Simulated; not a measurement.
# Lu3SiGa2Fe3, PBE: a self-consistent calculation at fixed positions

Program: an electronic-structure code (development build), plane waves with its own PAW datasets. The cell is a known structure type with other elements put in, at an estimated volume. It was generated, and needn't be a real material.

## Input

Lengths are in Å, energies in eV and positions fractional. Keys for the starting density, mixing and convergence are left out.

```yaml
crystal:
  lattice:
    - [3.354983, 5.811, 0.0]
    - [-3.354983, 5.811, 0.0]
    - [0.0, 0.0, 4.094866]
  atoms:
    - { symbol: Lu, position: [0.566, 0.434, 0.5] }
    - { symbol: Lu, position: [0.434, 0.0, 0.5] }
    - { symbol: Lu, position: [0.0, 0.566, 0.5] }
    - { symbol: Si, position: [0.0, 0.0, 0.5] }
    - { symbol: Ga, position: [0.3333, 0.3334, 0.0] }
    - { symbol: Ga, position: [0.6667, 0.6666, 0.0] }
    - { symbol: Fe, position: [0.249, 0.751, 0.0] }
    - { symbol: Fe, position: [0.751, 0.0, 0.0] }
    - { symbol: Fe, position: [0.0, 0.249, 0.0] }
kpoints:
  mp_grid: { grid: [3, 3, 5], shift: [0.0, 0.0, 0.0] }
magnetization:
  spin_polarized: false
scf:
  occupations: { method: methfessel_paxton, width: 0.1088 }
  lower_state_search: "off"
hamiltonian:
  pseudopotentials: { kind: paw }
  xc: pbe
basis:
  ecutwfc: 420
```

## Result

- Free energy: -65842.0438 eV per cell, -7315.7826 eV per atom (its zero depends on the PAW datasets)
- Energy extrapolated to zero smearing: -65842.0421 eV per cell
- Valence electrons: 153
- k-points at the start of the run: 12
- Spin: not polarised

Electrons near each atom are the smooth valence density's integral over a sphere (radii in Å: Lu 1.40, Si 1.40, Ga 1.40, Fe 1.40). The spheres may overlap, only waves up to 11 Å⁻¹ are summed, and the values aren't ionic charges.

| Atom | Electrons |
|---|---|
| Lu 1 | 22.94 |
| Lu 2 | 22.93 |
| Lu 3 | 22.94 |
| Si 4 | 3.33 |
| Ga 5 | 12.41 |
| Ga 6 | 12.41 |
| Fe 7 | 15.57 |
| Fe 8 | 15.57 |
| Fe 9 | 15.57 |

Long-wave Fourier components of the smooth valence density, as its integral over the cell times exp(-iG·r), in electrons:

| h k l | d, Å | Re | Im |
|---|---|---|---|
| 0 1 0 | 5.811 | -12.5 | 0.00 |
| 1 0 0 | 5.811 | -12.5 | 0.00 |
| 1 1 0 | 5.811 | -12.5 | 0.00 |
| 0 0 1 | 4.095 | -1.05 | 0.00 |
| 1 -1 0 | 3.355 | -12.4 | -3.97 |
| 1 2 0 | 3.355 | -12.4 | -3.97 |
| 2 1 0 | 3.355 | -12.4 | 3.97 |
| 0 1 1 | 3.347 | 16.3 | 0.00 |
| 0 1 -1 | 3.347 | 16.3 | 0.00 |
| 1 0 1 | 3.347 | 16.3 | 0.00 |
| 1 0 -1 | 3.347 | 16.3 | 0.00 |
| 1 1 1 | 3.347 | 16.3 | 0.00 |
| 1 1 -1 | 3.347 | 16.3 | 0.00 |
| 0 2 0 | 2.905 | 20.4 | 0.00 |

This state isn't known to be the ground state.
